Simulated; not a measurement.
# Sc2F6, r2SCAN: a self-consistent calculation at fixed positions

Program: an electronic-structure code (development build), plane waves with its own PAW datasets. The cell is strained, with displaced atoms. It was generated, and needn't be a real material.

## Input

Lengths are in Å, energies in eV and positions fractional. Keys for the starting density, mixing and convergence are left out.

```yaml
crystal:
  lattice:
    - [5.201273, -0.142511, 0.001107]
    - [-2.724055, 4.748111, -0.181913]
    - [-2.640783, 1.442409, 4.634448]
  atoms:
    - { symbol: Sc, position: [0.979199, 0.99566, 0.008824] }
    - { symbol: Sc, position: [0.511622, 0.48883, 0.538684] }
    - { symbol: F, position: [0.86371, 0.368106, 0.757291] }
    - { symbol: F, position: [0.62868, 0.735251, 0.750215] }
    - { symbol: F, position: [0.240166, 0.131728, 0.766854] }
    - { symbol: F, position: [0.147329, 0.651329, 0.234982] }
    - { symbol: F, position: [0.360127, 0.262282, 0.255685] }
    - { symbol: F, position: [0.748634, 0.849324, 0.249349] }
kpoints:
  mp_grid: { grid: [4, 4, 4], shift: [0.0, 0.5, 0.5] }
magnetization:
  spin_polarized: false
scf:
  occupations: { method: gaussian, width: 0.0912 }
  lower_state_search: "off"
hamiltonian:
  pseudopotentials: { kind: paw }
  xc: r2scan
basis:
  ecutwfc: 500
```

## Result

- Free energy: -9155.7329 eV per cell, -1144.4666 eV per atom (its zero depends on the PAW datasets)
- Energy extrapolated to zero smearing: -9155.7329 eV per cell
- Valence electrons: 64
- k-points at the start of the run: 32
- Spin: not polarised

Electrons near each atom are the smooth valence density's integral over a sphere (radii in Å: Sc 1.40, F 0.96). The spheres may overlap, only waves up to 11 Å⁻¹ are summed, and the values aren't ionic charges.

| Atom | Electrons |
|---|---|
| Sc 1 | 10.22 |
| Sc 2 | 10.29 |
| F 3 | 6.78 |
| F 4 | 6.83 |
| F 5 | 6.78 |
| F 6 | 6.74 |
| F 7 | 6.78 |
| F 8 | 6.80 |

Long-wave Fourier components of the smooth valence density, as its integral over the cell times exp(-iG·r), in electrons:

| h k l | d, Å | Re | Im |
|---|---|---|---|
| 0 0 1 | 4.685 | 1.62 | 1.40 |
| 0 1 0 | 4.532 | -1.07 | 0.62 |
| 1 -1 -1 | 4.364 | -0.74 | 0.58 |
| 1 0 0 | 4.184 | -0.14 | 0.92 |
| 1 -1 0 | 3.943 | 22.0 | -0.63 |
| 1 0 -1 | 3.821 | 21.5 | 1.43 |
| 0 1 1 | 3.751 | 20.9 | -1.53 |
| 0 1 -1 | 2.918 | 5.77 | 2.56 |
| 1 -1 -2 | 2.754 | 3.89 | 1.73 |
| 1 -2 -1 | 2.732 | -2.21 | 0.00 |
| 1 0 1 | 2.703 | 6.24 | -1.58 |
| 1 1 0 | 2.606 | -1.52 | -0.38 |
| 2 -1 -1 | 2.598 | -3.79 | 1.66 |
| 1 -1 1 | 2.445 | 0.13 | 1.69 |

This state isn't known to be the ground state.
